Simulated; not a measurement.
# Au5Os, r2SCAN with spin-orbit coupling: a self-consistent calculation at fixed positions

Program: an electronic-structure code (development build), plane waves with its own PAW datasets. The cell is a known structure type with other elements put in, then strained and with its atoms displaced. It was generated, and needn't be a real material.

## Input

Lengths are in Å, energies in eV and positions fractional. Keys for the starting density, mixing and convergence are left out.

```yaml
crystal:
  lattice:
    - [5.564154, 0.042497, 0.223204]
    - [-2.745273, 4.581278, -0.361989]
    - [0.172363, -0.223266, 4.000786]
  atoms:
    - { symbol: Au, position: [0.34984, 0.690644, 0.046773] }
    - { symbol: Au, position: [0.64925, 0.293812, 0.994155] }
    - { symbol: Au, position: [0.444489, 0.035662, 0.531852] }
    - { symbol: Au, position: [0.462915, 0.474098, 0.452848] }
    - { symbol: Au, position: [0.997665, 0.499301, 0.564491] }
    - { symbol: Os, position: [0.990972, 0.034547, 0.007861], spin: 2, spin_axis: [0.99917, 0.00763, 0.04008] }
kpoints:
  mp_grid: { grid: [4, 4, 5], shift: [0.0, 0.0, 0.0] }
magnetization:
  noncollinear: true
  spin_orbit: true
scf:
  occupations: { method: fermi_dirac }
hamiltonian:
  pseudopotentials: { kind: paw_fr }
  xc: r2scan
basis:
  ecutwfc: 500
```

## Result

- Free energy: -77054.9798 eV per cell, -12842.4966 eV per atom (its zero depends on the PAW datasets)
- Energy extrapolated to zero smearing: -77054.9248 eV per cell
- Valence electrons: 111
- k-points at the start of the run: 80
- Spin: spinor wavefunctions
- Total spin moment of the cell: about (2.5, 0.0, 0.1) μB

Electrons near each atom are the smooth valence density's integral over a sphere (radii in Å: Au 1.40, Os 1.40). The spheres may overlap, only waves up to 11 Å⁻¹ are summed, and the values aren't ionic charges. The spin moments are the program's own, under a smooth weight round each atom that overlaps its neighbours', so an atom can show some of a neighbour's spin and they needn't add up to the total.

| Atom | Electrons | Spin moment (x, y, z), μB |
|---|---|---|
| Au 1 | 18.37 | 0.04, 0.00, 0.00 |
| Au 2 | 18.77 | 0.05, 0.00, 0.00 |
| Au 3 | 18.82 | 0.02, 0.00, 0.00 |
| Au 4 | 18.47 | 0.03, 0.00, 0.00 |
| Au 5 | 18.23 | 0.03, 0.00, 0.00 |
| Os 6 | 14.27 | 1.78, 0.01, 0.07 |

Long-wave Fourier components of the smooth valence density, as its integral over the cell times exp(-iG·r), in electrons:

| h k l | d, Å | Re | Im |
|---|---|---|---|
| 1 0 0 | 4.794 | -19.9 | -8.00 |
| 1 -1 0 | 4.699 | -18.7 | -3.22 |
| 0 1 0 | 4.581 | -13.1 | -9.05 |
| 0 0 1 | 3.972 | -1.49 | 0.13 |
| 1 -1 1 | 3.246 | 10.3 | -0.66 |
| 0 1 -1 | 3.181 | 9.19 | -0.10 |
| 1 0 1 | 3.082 | 3.37 | 14.6 |
| 1 0 -1 | 3.037 | 9.66 | 0.15 |
| 1 -1 -1 | 2.858 | -0.30 | 16.3 |
| 0 1 1 | 2.849 | 14.8 | 3.21 |
| 2 -1 0 | 2.774 | 14.9 | 6.89 |
| 1 1 0 | 2.701 | 16.7 | 2.30 |
| 1 -2 0 | 2.650 | 19.5 | -4.54 |
| 2 0 0 | 2.397 | 25.8 | 11.0 |

This state isn't known to be the ground state.
